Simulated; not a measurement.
# Co2Sc4, PBE0: a self-consistent calculation at fixed positions

Program: an electronic-structure code (development build), plane waves with its own PAW datasets. The cell is strained, with displaced atoms. It was generated, and needn't be a real material.

## Input

Lengths are in Å, energies in eV and positions fractional. Keys for the starting density, mixing and convergence are left out.

```yaml
crystal:
  lattice:
    - [-3.142871, 3.065338, 2.816167]
    - [3.1258, -3.108858, 2.846188]
    - [3.18277, 3.148756, -2.865566]
  atoms:
    - { symbol: Co, position: [0.271695, 0.260033, 0.989315] }
    - { symbol: Co, position: [0.77026, 0.762756, 0.989806] }
    - { symbol: Sc, position: [0.65724, 0.121405, 0.807171] }
    - { symbol: Sc, position: [0.232239, 0.362305, 0.515035] }
    - { symbol: Sc, position: [0.373189, 0.844457, 0.178087] }
    - { symbol: Sc, position: [0.856678, 0.671603, 0.496731] }
kpoints:
  mp_grid: { grid: [3, 3, 2], shift: [0, 0, 0] }
magnetization:
  spin_polarized: false
scf:
  occupations: { method: fermi_dirac }
hamiltonian:
  pseudopotentials: { kind: paw }
  xc: pbe0
basis:
  ecutwfc: 420
```

## Result

The hybrid ran on the mesh above. Its free energy and density were then corrected to a 4×4×4 mesh, by adding the change that a PBE run showed between the two meshes.

- Free energy: -18792.7130 eV per cell, -3132.1188 eV per atom (its zero depends on the PAW datasets)
- Valence electrons: 78
- k-points at the start of the run: 10
- Spin: not polarised

Electrons near each atom are the smooth valence density's integral over a sphere (radii in Å: Co 1.39, Sc 1.40). The spheres may overlap, only waves up to 11 Å⁻¹ are summed, and the values aren't ionic charges.

| Atom | Electrons |
|---|---|
| Co 1 | 16.73 |
| Co 2 | 16.77 |
| Sc 3 | 9.57 |
| Sc 4 | 9.56 |
| Sc 5 | 9.53 |
| Sc 6 | 9.50 |

Long-wave Fourier components of the smooth valence density, as its integral over the cell times exp(-iG·r), in electrons:

| h k l | d, Å | Re | Im |
|---|---|---|---|
| 0 0 1 | 4.455 | 19.6 | 2.89 |
| 1 -1 0 | 4.399 | 22.3 | 0.01 |
| 1 0 -1 | 4.226 | 0.51 | 0.68 |
| 0 1 -1 | 4.218 | 1.30 | -1.06 |
| 0 1 0 | 4.201 | 1.55 | 2.05 |
| 1 0 0 | 4.153 | -4.29 | -0.73 |
| 1 -1 -1 | 3.154 | 14.6 | -1.16 |
| 1 -1 1 | 3.107 | 13.0 | 2.62 |
| 1 1 -1 | 2.831 | -1.12 | 2.14 |
| 1 0 -2 | 2.542 | 15.4 | -3.05 |
| 0 1 -2 | 2.527 | -15.3 | 0.01 |
| 0 1 1 | 2.517 | 16.6 | 0.60 |
| 1 -2 0 | 2.510 | -16.7 | 2.86 |
| 2 -1 -1 | 2.507 | -14.8 | 6.04 |

This state isn't known to be the ground state.
